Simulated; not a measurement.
# CaLu, PBE: a self-consistent calculation at fixed positions

Program: an electronic-structure code (development build), plane waves with its own PAW datasets. The cell is a known structure type with other elements put in, at an estimated volume. It was generated, and needn't be a real material.

## Input

Lengths are in Å, energies in eV and positions fractional. Keys for the starting density, mixing and convergence are left out.

```yaml
crystal:
  lattice:
    - [3.714432, 0.0, 0.0]
    - [0.0, 3.714432, 0.0]
    - [0.0, 0.0, 3.714432]
  atoms:
    - { symbol: Ca, position: [0.5, 0.5, 0.5] }
    - { symbol: Lu, position: [0.0, 0.0, 0.0] }
kpoints:
  mp_grid: { grid: [5, 5, 5], shift: [0.0, 0.0, 0.0] }
magnetization:
  spin_polarized: false
scf:
  occupations: { method: fermi_dirac, width: 0.0356 }
  lower_state_search: "off"
hamiltonian:
  pseudopotentials: { kind: paw }
  xc: pbe
basis:
  ecutwfc: 420
```

## Result

- Free energy: -16548.2502 eV per cell, -8274.1251 eV per atom (its zero depends on the PAW datasets)
- Energy extrapolated to zero smearing: -16548.2386 eV per cell
- Valence electrons: 35
- k-points at the start of the run: 10
- Spin: not polarised

Electrons near each atom are the smooth valence density's integral over a sphere (radii in Å: Ca 1.40, Lu 1.40). The spheres may overlap, only waves up to 11 Å⁻¹ are summed, and the values aren't ionic charges.

| Atom | Electrons |
|---|---|
| Ca 1 | 8.70 |
| Lu 2 | 22.98 |

Long-wave Fourier components of the smooth valence density, as its integral over the cell times exp(-iG·r), in electrons:

| h k l | d, Å | Re | Im |
|---|---|---|---|
| 0 0 1 | 3.714 | 12.5 | 0.00 |
| 0 1 0 | 3.714 | 12.5 | 0.00 |
| 1 0 0 | 3.714 | 12.5 | 0.00 |
| 0 1 1 | 2.627 | 20.7 | 0.00 |
| 0 1 -1 | 2.627 | 20.7 | 0.00 |
| 1 0 1 | 2.627 | 20.7 | 0.00 |
| 1 0 -1 | 2.627 | 20.7 | 0.00 |
| 1 1 0 | 2.627 | 20.7 | 0.00 |
| 1 -1 0 | 2.627 | 20.7 | 0.00 |
| 1 1 1 | 2.144 | 9.46 | 0.00 |
| 1 1 -1 | 2.144 | 9.46 | 0.00 |
| 1 -1 1 | 2.144 | 9.46 | 0.00 |
| 1 -1 -1 | 2.144 | 9.46 | 0.00 |
| 0 0 2 | 1.857 | 15.0 | 0.00 |

This state isn't known to be the ground state.
